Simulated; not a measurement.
# Fe2F6, PBE +U with spin-orbit coupling: a self-consistent calculation at fixed positions

Program: an electronic-structure code (development build), plane waves with its own PAW datasets. The cell is strained, with displaced atoms. It was generated, and needn't be a real material.

## Input

Lengths are in Å, energies in eV and positions fractional. Keys for the starting density, mixing and convergence are left out.

```yaml
crystal:
  lattice:
    - [4.897515, 0.012818, 0.000137]
    - [-2.444934, 1.407028, 4.420866]
    - [2.437657, -4.228895, -0.001535]
  atoms:
    - { symbol: Fe, position: [0.001168, 0.028298, 0.013843], spin: 4, spin_axis: [0.4994, -0.86637, -0.00031] }
    - { symbol: Fe, position: [0.484792, 0.490959, 0.494175], spin: -4, spin_axis: [0.4994, -0.86637, -0.00031] }
    - { symbol: F, position: [0.122522, 0.261944, 0.773888] }
    - { symbol: F, position: [0.736162, 0.255618, 0.378671] }
    - { symbol: F, position: [0.360838, 0.248619, 0.114259] }
    - { symbol: F, position: [0.866924, 0.718743, 0.218202] }
    - { symbol: F, position: [0.250332, 0.751469, 0.643085] }
    - { symbol: F, position: [0.624608, 0.728899, 0.862385] }
kpoints:
  mp_grid: { grid: [5, 4, 5], shift: [0.0, 0.5, 0.5] }
magnetization:
  noncollinear: true
  spin_orbit: true
scf:
  occupations: { method: fermi_dirac }
hamiltonian:
  pseudopotentials: { kind: paw_fr }
  xc: pbe
  hubbard:
    projectors: all-electron-ortho-atomic
    sites: [{ species: Fe, l: d, u_eff: 1.6 }]
basis:
  ecutwfc: 420
```

## Result

- Free energy: -13810.2722 eV per cell, -1726.2840 eV per atom (its zero depends on the PAW datasets)
- Energy extrapolated to zero smearing: -13810.2722 eV per cell
- Valence electrons: 74
- k-points at the start of the run: 100
- Spin: spinor wavefunctions
- Total spin moment of the cell: about (0.0, -0.1, 0.0) μB

Electrons near each atom are the smooth valence density's integral over a sphere (radii in Å: Fe 1.40, F 0.96). The spheres may overlap, only waves up to 11 Å⁻¹ are summed, and the values aren't ionic charges. The spin moments are the program's own, under a smooth weight round each atom that overlaps its neighbours', so an atom can show some of a neighbour's spin and they needn't add up to the total.

| Atom | Electrons | Spin moment (x, y, z), μB |
|---|---|---|
| Fe 1 | 16.65 | 3.14, -1.18, -2.08 |
| Fe 2 | 16.51 | -3.18, 1.09, 2.08 |
| F 3 | 6.80 | 0.11, -0.05, -0.08 |
| F 4 | 6.79 | 0.01, -0.01, -0.01 |
| F 5 | 6.80 | 0.14, -0.06, -0.10 |
| F 6 | 6.74 | -0.06, 0.01, 0.04 |
| F 7 | 6.76 | -0.11, 0.03, 0.07 |
| F 8 | 6.74 | -0.08, 0.02, 0.05 |

Eigenvalues of the Hubbard occupation matrices (spin and orbital together):

- Fe 1 3d: 0.12 0.12 0.12 0.24 0.24 0.98 0.98 0.99 0.99 0.99
- Fe 2 3d: 0.11 0.12 0.12 0.24 0.24 0.98 0.98 0.99 0.99 0.99

Long-wave Fourier components of the smooth valence density, as its integral over the cell times exp(-iG·r), in electrons:

| h k l | d, Å | Re | Im |
|---|---|---|---|
| 0 1 0 | 4.420 | -2.84 | -3.08 |
| 1 0 0 | 4.047 | -0.26 | -1.39 |
| 0 0 1 | 4.034 | 2.46 | -0.28 |
| 1 -1 1 | 4.030 | 0.78 | 0.16 |
| 1 -1 0 | 3.577 | 28.6 | 1.31 |
| 0 1 -1 | 3.571 | 28.9 | -0.89 |
| 1 0 1 | 3.566 | 31.0 | -0.64 |
| 1 1 0 | 2.614 | 15.2 | -1.74 |
| 1 -2 1 | 2.610 | 15.6 | 2.91 |
| 0 1 1 | 2.610 | 14.8 | -1.35 |
| 1 0 -1 | 2.452 | 7.71 | 0.55 |
| 2 -1 1 | 2.449 | 4.85 | 1.41 |
| 1 -1 2 | 2.441 | 6.76 | 0.03 |
| 1 -2 0 | 2.249 | -2.44 | 3.60 |

This state isn't known to be the ground state.
